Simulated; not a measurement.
# Zn2Co2, PBE with spin-orbit coupling: a self-consistent calculation at fixed positions

Program: an electronic-structure code (development build), plane waves with its own PAW datasets. The cell is a known structure type with other elements put in, at an estimated volume. It was generated, and needn't be a real material.

## Input

Lengths are in Å, energies in eV and positions fractional. Keys for the starting density, mixing and convergence are left out.

```yaml
crystal:
  lattice:
    - [3.977853, 0.0, 0.0]
    - [0.0, 3.977853, 0.0]
    - [0.0, 0.0, 3.246316]
  atoms:
    - { symbol: Zn, position: [0.0, 0.5, 0.5] }
    - { symbol: Zn, position: [0.5, 0.0, 0.5] }
    - { symbol: Co, position: [0.0, 0.0, 0.0], spin: 2.75, spin_axis: [0.0, 0.0, 1.0] }
    - { symbol: Co, position: [0.5, 0.5, 0.0], spin: 2.75, spin_axis: [1.0, 0.0, 0.0] }
kpoints:
  mp_grid: { grid: [5, 5, 6], shift: [0.0, 0.0, 0.0] }
magnetization:
  noncollinear: true
  spin_orbit: true
scf:
  occupations: { method: cold, width: 0.2142 }
hamiltonian:
  pseudopotentials: { kind: paw_fr }
  xc: pbe
basis:
  ecutwfc: 420
```

## Result

The moments were held by a constraint that the input above leaves out: spin_locking {"lock_directions": true}.

- Free energy: -16890.7162 eV per cell, -4222.6791 eV per atom (its zero depends on the PAW datasets)
- Energy extrapolated to zero smearing: -16890.7188 eV per cell
- Valence electrons: 58
- k-points at the start of the run: 48
- Spin: spinor wavefunctions
- Total spin moment of the cell: about (1.1, 0.0, 1.1) μB

Electrons near each atom are the smooth valence density's integral over a sphere (radii in Å: Zn 1.40, Co 1.39). The spheres may overlap, only waves up to 11 Å⁻¹ are summed, and the values aren't ionic charges. The spin moments are the program's own, under a smooth weight round each atom that overlaps its neighbours', so an atom can show some of a neighbour's spin and they needn't add up to the total.

| Atom | Electrons | Spin moment (x, y, z), μB |
|---|---|---|
| Zn 1 | 11.65 | -0.01, 0.00, -0.01 |
| Zn 2 | 11.65 | -0.01, 0.00, -0.01 |
| Co 3 | 16.68 | 0.01, 0.00, 1.12 |
| Co 4 | 16.68 | 1.12, 0.00, 0.01 |

Long-wave Fourier components of the smooth valence density, as the integral over the cell of the density times exp(-iG·r), in electrons:

| h k l | d, Å | Re | Im |
|---|---|---|---|
| 0 0 1 | 3.246 | 8.56 | 0.00 |
| 1 1 0 | 2.813 | 8.07 | 0.00 |
| 1 -1 0 | 2.813 | 8.07 | 0.00 |
| 1 1 1 | 2.126 | 33.4 | 0.00 |
| 1 1 -1 | 2.126 | 33.4 | 0.00 |
| 1 -1 1 | 2.126 | 33.4 | 0.00 |
| 1 -1 -1 | 2.126 | 33.4 | 0.00 |
| 0 2 0 | 1.989 | 31.7 | 0.00 |
| 2 0 0 | 1.989 | 31.7 | 0.00 |
| 0 2 1 | 1.696 | 5.42 | 0.00 |
| 0 2 -1 | 1.696 | 5.42 | 0.00 |
| 2 0 1 | 1.696 | 5.42 | 0.00 |
| 2 0 -1 | 1.696 | 5.42 | 0.00 |
| 0 0 2 | 1.623 | 26.0 | 0.00 |
